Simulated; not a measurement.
# Fe2O4, PBEsol +U: a self-consistent calculation at fixed positions

Program: an electronic-structure code (development build), plane waves with its own PAW datasets. The cell is a known structure type with other elements put in, at an estimated volume. It was generated, and needn't be a real material.

## Input

Lengths are in Å, energies in eV and positions fractional. Keys for the starting density, mixing and convergence are left out.

```yaml
crystal:
  lattice:
    - [4.6022075, 0.0, 0.0]
    - [0.0, 4.6022075, 0.0]
    - [0.0, 0.0, 3.02526882]
  atoms:
    - { symbol: Fe, position: [0.0, 0.0, 0.0], spin: 4.0 }
    - { symbol: Fe, position: [0.5, 0.5, 0.5], spin: 4.0 }
    - { symbol: O, position: [0.304, 0.304, 0.0] }
    - { symbol: O, position: [0.696, 0.696, 0.0] }
    - { symbol: O, position: [0.804, 0.196, 0.5] }
    - { symbol: O, position: [0.196, 0.804, 0.5] }
kpoints:
  mp_grid: { grid: [4, 4, 6], shift: [0.0, 0.0, 0.5] }
magnetization:
  spin_polarized: true
scf:
  occupations: { method: fermi_dirac }
hamiltonian:
  pseudopotentials: { kind: paw }
  xc: pbesol
  hubbard:
    projectors: all-electron-ortho-atomic
    sites: [{ species: Fe, l: d, u_eff: 5.85 }]
basis:
  ecutwfc: 420
```

## Result

- Free energy: -11130.8778 eV per cell, -1855.1463 eV per atom (its zero depends on the PAW datasets)
- Energy extrapolated to zero smearing: -11130.8409 eV per cell
- Valence electrons: 56
- k-points at the start of the run: 18
- Spin: collinear
- Total spin moment of the cell: about 8.1 μB

Electrons near each atom are the smooth valence density's integral over a sphere (radii in Å: Fe 1.40, O 0.95). The spheres may overlap, only waves up to 11 Å⁻¹ are summed, and the values aren't ionic charges. The spin moments are the program's own, from other spheres that don't overlap.

| Atom | Electrons | Spin moment, μB |
|---|---|---|
| Fe 1 | 15.96 | 3.72 |
| Fe 2 | 15.96 | 3.72 |
| O 3 | 5.61 | -0.02 |
| O 4 | 5.61 | -0.02 |
| O 5 | 5.61 | -0.02 |
| O 6 | 5.61 | -0.02 |

Long-wave Fourier components of the smooth valence density, as its integral over the cell times exp(-iG·r), in electrons:

| h k l | d, Å | Re | Im |
|---|---|---|---|
| 1 1 0 | 3.254 | 25.0 | 0.00 |
| 1 -1 0 | 3.254 | 25.0 | 0.00 |
| 0 1 1 | 2.528 | 14.8 | 0.00 |
| 0 1 -1 | 2.528 | 14.8 | 0.00 |
| 1 0 1 | 2.528 | 14.8 | 0.00 |
| 1 0 -1 | 2.528 | 14.8 | 0.00 |
| 0 2 0 | 2.301 | 7.76 | 0.00 |
| 2 0 0 | 2.301 | 7.76 | 0.00 |
| 1 1 1 | 2.216 | -12.1 | 0.00 |
| 1 1 -1 | 2.216 | -12.1 | 0.00 |
| 1 -1 1 | 2.216 | 12.1 | 0.00 |
| 1 -1 -1 | 2.216 | 12.1 | 0.00 |
| 1 2 0 | 2.058 | 7.36 | 0.00 |
| 1 -2 0 | 2.058 | -7.36 | 0.00 |

This state isn't known to be the ground state.
